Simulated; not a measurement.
# ReO6YSr2, a composed functional: a self-consistent calculation at fixed positions

Program: an electronic-structure code (development build), plane waves with its own PAW datasets. The cell is strained, with displaced atoms. It was generated, and needn't be a real material.

## Input

Lengths are in Å, energies in eV and positions fractional. Keys for the starting density, mixing and convergence are left out.

```yaml
crystal:
  lattice:
    - [-0.053346, 4.101699, 4.00075]
    - [3.977021, 0.024475, 3.922929]
    - [4.085778, 4.132635, -0.084282]
  atoms:
    - { symbol: Re, position: [0.005578, 0.013776, 0.979331] }
    - { symbol: O, position: [0.741324, 0.253104, 0.244694] }
    - { symbol: O, position: [0.24301, 0.764796, 0.242967] }
    - { symbol: O, position: [0.251533, 0.754717, 0.737] }
    - { symbol: O, position: [0.744106, 0.254896, 0.750945] }
    - { symbol: O, position: [0.247863, 0.251519, 0.751677] }
    - { symbol: O, position: [0.75384, 0.745342, 0.268741] }
    - { symbol: "Y", position: [0.489878, 0.497198, 0.516102] }
    - { symbol: Sr, position: [0.243366, 0.239499, 0.254816] }
    - { symbol: Sr, position: [0.751887, 0.726656, 0.760961] }
kpoints:
  mp_grid: { grid: [4, 4, 4], shift: [0.5, 0.5, 0.0] }
magnetization:
  spin_polarized: false
scf:
  occupations: { method: gaussian, width: 0.143 }
  lower_state_search: "off"
hamiltonian:
  pseudopotentials: { kind: paw }
  xc: { exchange: r2scan, correlation: pbe }
basis:
  ecutwfc: 500
```

## Result

- Free energy: -25269.5258 eV per cell, -2526.9526 eV per atom (its zero depends on the PAW datasets)
- Energy extrapolated to zero smearing: -25269.5007 eV per cell
- Valence electrons: 82
- k-points at the start of the run: 32
- Spin: not polarised

Electrons near each atom are the smooth valence density's integral over a sphere (radii in Å: Re 1.40, O 0.95, Y 1.40, Sr 1.40). The spheres may overlap, only waves up to 11 Å⁻¹ are summed, and the values aren't ionic charges.

| Atom | Electrons |
|---|---|
| Re 1 | 13.96 |
| O 2 | 5.75 |
| O 3 | 5.75 |
| O 4 | 5.83 |
| O 5 | 5.81 |
| O 6 | 5.87 |
| O 7 | 5.76 |
| Y 8 | 10.13 |
| Sr 9 | 7.98 |
| Sr 10 | 7.98 |

Long-wave Fourier components of the smooth valence density, as its integral over the cell times exp(-iG·r), in electrons:

| h k l | d, Å | Re | Im |
|---|---|---|---|
| 0 0 1 | 4.769 | 3.04 | 2.14 |
| 1 0 0 | 4.721 | 3.66 | -0.82 |
| 1 1 1 | 4.636 | 3.98 | 0.22 |
| 0 1 0 | 4.600 | 2.94 | -1.10 |
| 1 0 1 | 4.105 | 15.5 | 0.64 |
| 0 1 1 | 4.055 | 15.5 | -2.23 |
| 1 1 0 | 4.002 | 15.5 | -2.47 |
| 1 0 -1 | 2.907 | 12.8 | 0.12 |
| 1 1 2 | 2.905 | 12.7 | -1.62 |
| 0 1 -1 | 2.867 | 12.4 | -0.35 |
| 1 -1 0 | 2.865 | 12.6 | -1.64 |
| 2 1 1 | 2.864 | 12.6 | 1.70 |
| 1 2 1 | 2.793 | 11.9 | 0.52 |
| 1 0 2 | 2.486 | 0.08 | 2.19 |

This state isn't known to be the ground state.
